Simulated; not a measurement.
# Cs2Ag4Pb6, PBE: a self-consistent calculation at fixed positions

Program: an electronic-structure code (development build), plane waves with its own PAW datasets. The cell is a known structure type with other elements put in, then strained and with its atoms displaced. It was generated, and needn't be a real material.

## Input

Lengths are in Å, energies in eV and positions fractional. Keys for the starting density, mixing and convergence are left out.

```yaml
crystal:
  lattice:
    - [5.017796, 6.27886, 0.001859]
    - [5.01385, -6.275708, 0.000644]
    - [-0.001474, -0.000571, -5.910901]
  atoms:
    - { symbol: Cs, position: [0.686007, 0.310977, 0.744426] }
    - { symbol: Cs, position: [0.314958, 0.683747, 0.255149] }
    - { symbol: Ag, position: [0.840383, 0.837431, 0.000886] }
    - { symbol: Ag, position: [0.171292, 0.168678, 0.499942] }
    - { symbol: Ag, position: [0.160825, 0.171276, 0.996235] }
    - { symbol: Ag, position: [0.834967, 0.835358, 0.504222] }
    - { symbol: Pb, position: [0.113295, 0.887227, 0.749942] }
    - { symbol: Pb, position: [0.884707, 0.11296, 0.246811] }
    - { symbol: Pb, position: [0.600132, 0.828745, 0.751047] }
    - { symbol: Pb, position: [0.405626, 0.163187, 0.244639] }
    - { symbol: Pb, position: [0.829511, 0.605221, 0.255352] }
    - { symbol: Pb, position: [0.173811, 0.397178, 0.75178] }
kpoints:
  mp_grid: { grid: [3, 3, 3], shift: [0.0, 0.0, 0.5] }
magnetization:
  spin_polarized: false
scf:
  occupations: { method: fermi_dirac }
  lower_state_search: "off"
hamiltonian:
  pseudopotentials: { kind: paw }
  xc: pbe
basis:
  ecutwfc: 420
```

## Result

- Free energy: -113132.3130 eV per cell, -9427.6927 eV per atom (its zero depends on the PAW datasets)
- Energy extrapolated to zero smearing: -113132.2117 eV per cell
- Valence electrons: 178
- k-points at the start of the run: 14
- Spin: not polarised

Electrons near each atom are the smooth valence density's integral over a sphere (radii in Å: Cs 1.40, Ag 1.40, Pb 1.40). The spheres may overlap, only waves up to 11 Å⁻¹ are summed, and the values aren't ionic charges.

| Atom | Electrons |
|---|---|
| Cs 1 | 6.71 |
| Cs 2 | 6.71 |
| Ag 3 | 18.61 |
| Ag 4 | 18.58 |
| Ag 5 | 18.63 |
| Ag 6 | 18.64 |
| Pb 7 | 12.21 |
| Pb 8 | 12.20 |
| Pb 9 | 12.28 |
| Pb 10 | 12.23 |
| Pb 11 | 12.32 |
| Pb 12 | 12.38 |

Long-wave Fourier components of the smooth valence density, as its integral over the cell times exp(-iG·r), in electrons:

| h k l | d, Å | Re | Im |
|---|---|---|---|
| 1 0 0 | 7.840 | 40.7 | -0.03 |
| 0 1 0 | 7.835 | 41.2 | -0.35 |
| 1 -1 0 | 6.277 | 68.6 | 0.67 |
| 0 0 1 | 5.911 | -0.01 | 0.76 |
| 1 1 0 | 5.016 | -37.7 | 1.49 |
| 1 0 -1 | 4.721 | -9.15 | -0.69 |
| 0 1 -1 | 4.719 | 9.71 | -0.84 |
| 1 0 1 | 4.718 | 11.5 | 0.31 |
| 0 1 1 | 4.718 | -8.40 | -0.91 |
| 1 -1 -1 | 4.304 | 12.8 | -0.28 |
| 1 -1 1 | 4.303 | -12.4 | 2.92 |
| 2 0 0 | 3.920 | -35.7 | 0.75 |
| 0 2 0 | 3.917 | -37.7 | 0.42 |
| 2 -1 0 | 3.863 | 34.7 | 0.13 |

This state isn't known to be the ground state.
